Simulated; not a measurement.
# F11Hf2VNa, PBE: a self-consistent calculation at fixed positions

Program: an electronic-structure code (development build), plane waves with its own PAW datasets. The cell is disordered. It was generated, and needn't be a real material.

## Input

Lengths are in Å, energies in eV and positions fractional. Keys for the starting density, mixing and convergence are left out.

```yaml
crystal:
  lattice:
    - [6.362132, 0.578907, -0.4593]
    - [-0.09678, 5.38648, 0.337085]
    - [-0.265737, 1.206184, 6.595073]
  atoms:
    - { symbol: F, position: [0.392945, 0.290298, 0.494122] }
    - { symbol: F, position: [0.233967, 0.25349, 0.039077] }
    - { symbol: Hf, position: [0.285227, 0.863982, 0.382672] }
    - { symbol: Hf, position: [0.750876, 0.39494, 0.025296] }
    - { symbol: V, position: [0.244736, 0.734809, 0.911246] }
    - { symbol: F, position: [0.681938, 0.105767, 0.701155] }
    - { symbol: F, position: [0.900584, 0.894765, 0.149049] }
    - { symbol: F, position: [0.90245, 0.877802, 0.673651] }
    - { symbol: F, position: [0.638269, 0.780813, 0.19814] }
    - { symbol: F, position: [0.553893, 0.999744, 0.939817] }
    - { symbol: F, position: [0.702733, 0.724395, 0.483765] }
    - { symbol: F, position: [0.838844, 0.04507, 0.395672] }
    - { symbol: Na, position: [0.012776, 0.350984, 0.602563] }
    - { symbol: F, position: [0.570915, 0.794118, 0.718251] }
    - { symbol: F, position: [0.604155, 0.465957, 0.372465] }
kpoints:
  mp_grid: { grid: [3, 4, 3], shift: [0.0, 0.5, 0.0] }
magnetization:
  spin_polarized: false
scf:
  occupations: { method: fermi_dirac }
  lower_state_search: "off"
hamiltonian:
  pseudopotentials: { kind: paw }
  xc: pbe
basis:
  ecutwfc: 420
```

## Result

- Free energy: -44708.0625 eV per cell, -2980.5375 eV per atom (its zero depends on the PAW datasets)
- Energy extrapolated to zero smearing: -44707.8181 eV per cell
- Valence electrons: 151
- k-points at the start of the run: 18
- Spin: not polarised

Electrons near each atom are the smooth valence density's integral over a sphere (radii in Å: F 0.96, Hf 1.40, V 1.40, Na 1.40). The spheres may overlap, only waves up to 11 Å⁻¹ are summed, and the values aren't ionic charges.

| Atom | Electrons |
|---|---|
| F 1 | 6.57 |
| F 2 | 6.58 |
| Hf 3 | 23.21 |
| Hf 4 | 23.21 |
| V 5 | 11.38 |
| F 6 | 6.55 |
| F 7 | 6.59 |
| F 8 | 6.56 |
| F 9 | 6.58 |
| F 10 | 6.57 |
| F 11 | 6.58 |
| F 12 | 6.59 |
| Na 13 | 8.18 |
| F 14 | 6.59 |
| F 15 | 6.57 |

Long-wave Fourier components of the smooth valence density, as its integral over the cell times exp(-iG·r), in electrons:

| h k l | d, Å | Re | Im |
|---|---|---|---|
| 0 0 1 | 6.469 | -2.06 | -10.0 |
| 1 0 0 | 6.349 | -13.2 | 17.7 |
| 0 1 0 | 5.215 | 12.9 | 14.9 |
| 1 0 -1 | 4.813 | 6.13 | 10.8 |
| 0 1 1 | 4.669 | -10.2 | -13.9 |
| 1 0 1 | 4.294 | -2.51 | 17.2 |
| 1 1 0 | 4.229 | 14.7 | -20.3 |
| 1 -1 0 | 3.857 | -14.5 | -4.67 |
| 1 1 1 | 3.765 | -11.7 | -14.3 |
| 1 -1 -1 | 3.758 | 1.51 | 0.34 |
| 0 1 -1 | 3.640 | -20.8 | -10.1 |
| 1 1 -1 | 3.351 | 17.3 | 9.60 |
| 0 0 2 | 3.235 | 26.8 | 8.11 |
| 2 0 0 | 3.174 | -38.5 | 0.29 |

This state isn't known to be the ground state.
